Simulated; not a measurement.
# In2Au2Gd2, HSE06: a self-consistent calculation at fixed positions

Program: an electronic-structure code (development build), plane waves with its own PAW datasets. The cell is a known structure type with other elements put in, at an estimated volume. It was generated, and needn't be a real material.

## Input

Lengths are in Å, energies in eV and positions fractional. Keys for the starting density, mixing and convergence are left out.

```yaml
crystal:
  lattice:
    - [4.704342, 0.0, 0.0]
    - [-2.352171, 4.074082, 0.0]
    - [0.0, 0.0, 7.771604]
  atoms:
    - { symbol: In, position: [0.3333, 0.6667, 0.48], spin: 0.0 }
    - { symbol: In, position: [0.6666, 0.3333, 0.98], spin: 0.0 }
    - { symbol: Au, position: [0.3333, 0.6667, 0.046], spin: 0.0 }
    - { symbol: Au, position: [0.6666, 0.3333, 0.546], spin: 0.0 }
    - { symbol: Gd, position: [0.0, 0.0, 0.0], spin: 7.0 }
    - { symbol: Gd, position: [0.0, 0.0, 0.5], spin: 7.0 }
kpoints:
  mp_grid: { grid: [5, 5, 3], shift: [0, 0, 0] }
magnetization:
  spin_polarized: true
scf:
  occupations: { method: methfessel_paxton, width: 0.1549 }
hamiltonian:
  pseudopotentials: { kind: paw }
  xc: hse06
basis:
  ecutwfc: 420
```

## Result

- Free energy: -56175.1282 eV per cell, -9362.5214 eV per atom (its zero depends on the PAW datasets)
- Energy extrapolated to zero smearing: -56175.1284 eV per cell
- Valence electrons: 100
- k-points at the start of the run: 24
- Spin: collinear
- Total spin moment of the cell: about 15.2 μB

Electrons near each atom are the smooth valence density's integral over a sphere (radii in Å: In 1.40, Au 1.40, Gd 1.40). The spheres may overlap, only waves up to 11 Å⁻¹ are summed, and the values aren't ionic charges. The spin moments are the program's own, from other spheres that don't overlap.

| Atom | Electrons | Spin moment, μB |
|---|---|---|
| In 1 | 11.81 | 0.01 |
| In 2 | 11.81 | 0.01 |
| Au 3 | 18.13 | 0.00 |
| Au 4 | 18.13 | 0.00 |
| Gd 5 | 16.04 | 7.13 |
| Gd 6 | 16.04 | 7.13 |

Long-wave Fourier components of the smooth valence density, as the integral over the cell of the density times exp(-iG·r), in electrons:

| h k l | d, Å | Re | Im |
|---|---|---|---|
| 0 1 0 | 4.074 | 1.72 | 0.00 |
| 1 0 0 | 4.074 | 1.71 | -0.01 |
| 1 -1 0 | 4.074 | 1.71 | -0.01 |
| 0 0 2 | 3.886 | 66.7 | -10.9 |
| 0 1 1 | 3.608 | 8.50 | 7.46 |
| 0 1 -1 | 3.608 | -8.50 | 7.46 |
| 1 0 1 | 3.608 | -8.49 | -7.46 |
| 1 0 -1 | 3.608 | 8.50 | -7.45 |
| 1 -1 1 | 3.608 | 8.49 | 7.46 |
| 1 -1 -1 | 3.608 | -8.50 | 7.45 |
| 0 1 2 | 2.812 | 3.65 | 4.20 |
| 0 1 -2 | 2.812 | 3.65 | -4.20 |
| 1 0 2 | 2.812 | 3.64 | 4.20 |
| 1 0 -2 | 2.812 | 3.64 | -4.21 |

This state isn't known to be the ground state.
